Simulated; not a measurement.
# CeP2Ga6H2, PBE: a self-consistent calculation at fixed positions

Program: an electronic-structure code (development build), plane waves with its own PAW datasets. The cell is a known structure type with other elements put in, then strained and with its atoms displaced. It was generated, and needn't be a real material.

## Input

Lengths are in Å, energies in eV and positions fractional. Keys for the starting density, mixing and convergence are left out.

```yaml
crystal:
  lattice:
    - [3.191479, 5.520944, 0.006267]
    - [-3.177567, 5.512912, 0.005036]
    - [0.001214, 0.006439, 6.27091]
  atoms:
    - { symbol: Ce, position: [1.0e-05, 0.00626, 0.49269] }
    - { symbol: P, position: [0.675594, 0.662532, 0.19569] }
    - { symbol: P, position: [0.329304, 0.344516, 0.79389] }
    - { symbol: Ga, position: [0.816352, 0.810278, 0.269455] }
    - { symbol: Ga, position: [0.364654, 0.832945, 0.292965] }
    - { symbol: Ga, position: [0.823088, 0.369582, 0.272736] }
    - { symbol: Ga, position: [0.632373, 0.183804, 0.724884] }
    - { symbol: Ga, position: [0.193871, 0.179672, 0.725837] }
    - { symbol: Ga, position: [0.183159, 0.625058, 0.726444] }
    - { symbol: H, position: [0.660862, 0.66081, 0.939216] }
    - { symbol: H, position: [0.314967, 0.344085, 0.050065] }
kpoints:
  mp_grid: { grid: [3, 3, 3], shift: [0.0, 0.0, 0.5] }
magnetization:
  spin_polarized: false
scf:
  occupations: { method: fermi_dirac }
  lower_state_search: "off"
hamiltonian:
  pseudopotentials: { kind: paw }
  xc: pbe
basis:
  ecutwfc: 420
```

## Result

- Free energy: -30778.6425 eV per cell, -2798.0584 eV per atom (its zero depends on the PAW datasets)
- Energy extrapolated to zero smearing: -30778.5069 eV per cell
- Valence electrons: 102
- k-points at the start of the run: 14
- Spin: not polarised

Electrons near each atom are the smooth valence density's integral over a sphere (radii in Å: Ce 1.40, P 1.39, Ga 1.40, H 0.66). The spheres may overlap, only waves up to 11 Å⁻¹ are summed, and the values aren't ionic charges.

| Atom | Electrons |
|---|---|
| Ce 1 | 10.15 |
| P 2 | 8.29 |
| P 3 | 8.99 |
| Ga 4 | 12.98 |
| Ga 5 | 12.80 |
| Ga 6 | 13.00 |
| Ga 7 | 12.84 |
| Ga 8 | 12.88 |
| Ga 9 | 13.04 |
| H 10 | 0.61 |
| H 11 | 0.61 |

Long-wave Fourier components of the smooth valence density, as its integral over the cell times exp(-iG·r), in electrons:

| h k l | d, Å | Re | Im |
|---|---|---|---|
| 0 0 1 | 6.271 | -17.1 | -0.10 |
| 1 0 0 | 5.522 | 7.81 | -0.63 |
| 1 1 0 | 5.517 | 4.89 | -0.67 |
| 0 1 0 | 5.510 | 7.57 | -0.76 |
| 1 0 1 | 4.147 | 19.3 | -0.42 |
| 1 1 1 | 4.146 | -37.3 | 2.28 |
| 1 0 -1 | 4.141 | -35.2 | 3.23 |
| 0 1 1 | 4.141 | 16.6 | -1.22 |
| 1 1 -1 | 4.138 | 18.7 | 0.61 |
| 0 1 -1 | 4.138 | -36.5 | 0.76 |
| 2 1 0 | 3.188 | -5.44 | 0.46 |
| 1 -1 0 | 3.184 | -6.31 | -1.33 |
| 1 2 0 | 3.182 | -5.41 | -3.20 |
| 0 0 2 | 3.135 | -50.0 | 1.58 |

This state isn't known to be the ground state.
